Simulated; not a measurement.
# SmCuGa3, PBE: a self-consistent calculation at fixed positions

Program: an electronic-structure code (development build), plane waves with its own PAW datasets. The cell is strained, with displaced atoms. It was generated, and needn't be a real material.

## Input

Lengths are in Å, energies in eV and positions fractional. Keys for the starting density, mixing and convergence are left out.

```yaml
crystal:
  lattice:
    - [0.080718, 4.100417, 0.056803]
    - [4.170473, 0.080718, 0.105153]
    - [1.99166, 2.018216, -4.966045]
  atoms:
    - { symbol: Sm, position: [0.113392, 0.170727, 0.726317] }
    - { symbol: Cu, position: [0.530963, 0.547986, 0.950897] }
    - { symbol: Ga, position: [0.875792, 0.390851, 0.14735] }
    - { symbol: Ga, position: [0.411601, 0.941714, 0.158719] }
    - { symbol: Ga, position: [0.765604, 0.775088, 0.507807] }
kpoints:
  mp_grid: { grid: [5, 5, 4], shift: [0.0, 0.5, 0.5] }
magnetization:
  spin_polarized: false
scf:
  occupations: { method: fermi_dirac }
  lower_state_search: "off"
hamiltonian:
  pseudopotentials: { kind: paw }
  xc: pbe
basis:
  ecutwfc: 420
```

## Result

- Free energy: -26215.3136 eV per cell, -5243.0627 eV per atom (its zero depends on the PAW datasets)
- Energy extrapolated to zero smearing: -26214.9181 eV per cell
- Valence electrons: 74
- k-points at the start of the run: 50
- Spin: not polarised

Electrons near each atom are the smooth valence density's integral over a sphere (radii in Å: Sm 1.40, Cu 1.40, Ga 1.40). The spheres may overlap, only waves up to 11 Å⁻¹ are summed, and the values aren't ionic charges.

| Atom | Electrons |
|---|---|
| Sm 1 | 13.80 |
| Cu 2 | 19.28 |
| Ga 3 | 12.52 |
| Ga 4 | 12.28 |
| Ga 5 | 12.25 |

Long-wave Fourier components of the smooth valence density, as its integral over the cell times exp(-iG·r), in electrons:

| h k l | d, Å | Re | Im |
|---|---|---|---|
| 0 0 1 | 5.041 | 16.1 | -0.24 |
| 0 1 0 | 3.920 | -6.98 | 2.67 |
| 1 0 0 | 3.831 | -8.07 | 8.18 |
| 0 1 1 | 3.781 | -11.3 | -7.35 |
| 1 0 1 | 3.761 | -10.8 | -0.12 |
| 1 1 1 | 2.977 | 14.6 | -10.0 |
| 1 -1 0 | 2.866 | 13.1 | 2.43 |
| 0 1 -1 | 2.683 | -17.3 | -3.43 |
| 1 0 -1 | 2.633 | -19.3 | -6.82 |
| 1 1 0 | 2.629 | -3.69 | -26.8 |
| 1 0 2 | 2.565 | -14.4 | 6.55 |
| 0 1 2 | 2.552 | -19.5 | 8.22 |
| 0 0 2 | 2.520 | 6.60 | -10.5 |
| 1 -1 1 | 2.510 | -10.6 | 23.3 |

This state isn't known to be the ground state.
